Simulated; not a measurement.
# O2CH2, PBE: a self-consistent calculation at fixed positions

Program: an electronic-structure code (development build), plane waves with its own PAW datasets. The system is an isolated atom, molecule or cluster in a periodic box.

## Input

Lengths are in Å, energies in eV and positions fractional. Keys for the starting density, mixing and convergence are left out.

```yaml
crystal:
  lattice:
    - [10.118185, 0.0, 0.0]
    - [0.0, 11.600211, 0.0]
    - [0.0, 0.0, 10.886193]
  atoms:
    - { symbol: O, position: [0.540362719, 0.440875954, 0.58790445] }
    - { symbol: C, position: [0.519077987, 0.449225302, 0.474620765] }
    - { symbol: O, position: [0.443375161, 0.543301866, 0.432324186] }
    - { symbol: H, position: [0.556624839, 0.386730194, 0.41209555] }
    - { symbol: H, position: [0.484142425, 0.613269806, 0.46601265] }
kpoints:
  mp_grid: { grid: [1, 1, 1], shift: [0.0, 0.0, 0.0] }
magnetization:
  spin_polarized: false
scf:
  occupations: { method: fixed }
  lower_state_search: "off"
hamiltonian:
  pseudopotentials: { kind: paw }
  xc: pbe
basis:
  ecutwfc: 420
```

## Result

- Free energy: -1416.0333 eV per cell, -283.2067 eV per atom (its zero depends on the PAW datasets)
- Valence electrons: 18
- k-points at the start of the run: 1
- Spin: not polarised

Electrons near each atom are the smooth valence density's integral over a sphere (radii in Å: O 0.95, C 1.06, H 0.66). The spheres may overlap, only waves up to 11 Å⁻¹ are summed, and the values aren't ionic charges.

| Atom | Electrons |
|---|---|
| O 1 | 5.85 |
| C 2 | 5.09 |
| O 3 | 5.93 |
| H 4 | 0.90 |
| H 5 | 1.00 |

Long-wave Fourier components of the smooth valence density, as its integral over the cell times exp(-iG·r), in electrons:

| h k l | d, Å | Re | Im |
|---|---|---|---|
| 0 1 0 | 11.600 | -16.3 | -1.82 |
| 0 0 1 | 10.886 | -15.7 | -0.47 |
| 1 0 0 | 10.118 | -16.7 | 0.05 |
| 0 1 1 | 7.938 | 15.7 | 1.92 |
| 0 1 -1 | 7.938 | 12.8 | 1.08 |
| 1 1 0 | 7.625 | 16.6 | 1.80 |
| 1 -1 0 | 7.625 | 13.6 | -1.67 |
| 1 0 1 | 7.411 | 13.1 | 0.40 |
| 1 0 -1 | 7.411 | 16.0 | -0.33 |
| 1 1 1 | 6.245 | -14.5 | -1.95 |
| 1 1 -1 | 6.245 | -14.5 | -1.17 |
| 1 -1 1 | 6.245 | -9.17 | 1.05 |
| 1 -1 -1 | 6.245 | -14.6 | 1.56 |
| 0 2 0 | 5.800 | 11.9 | 2.92 |

This state isn't known to be the ground state.
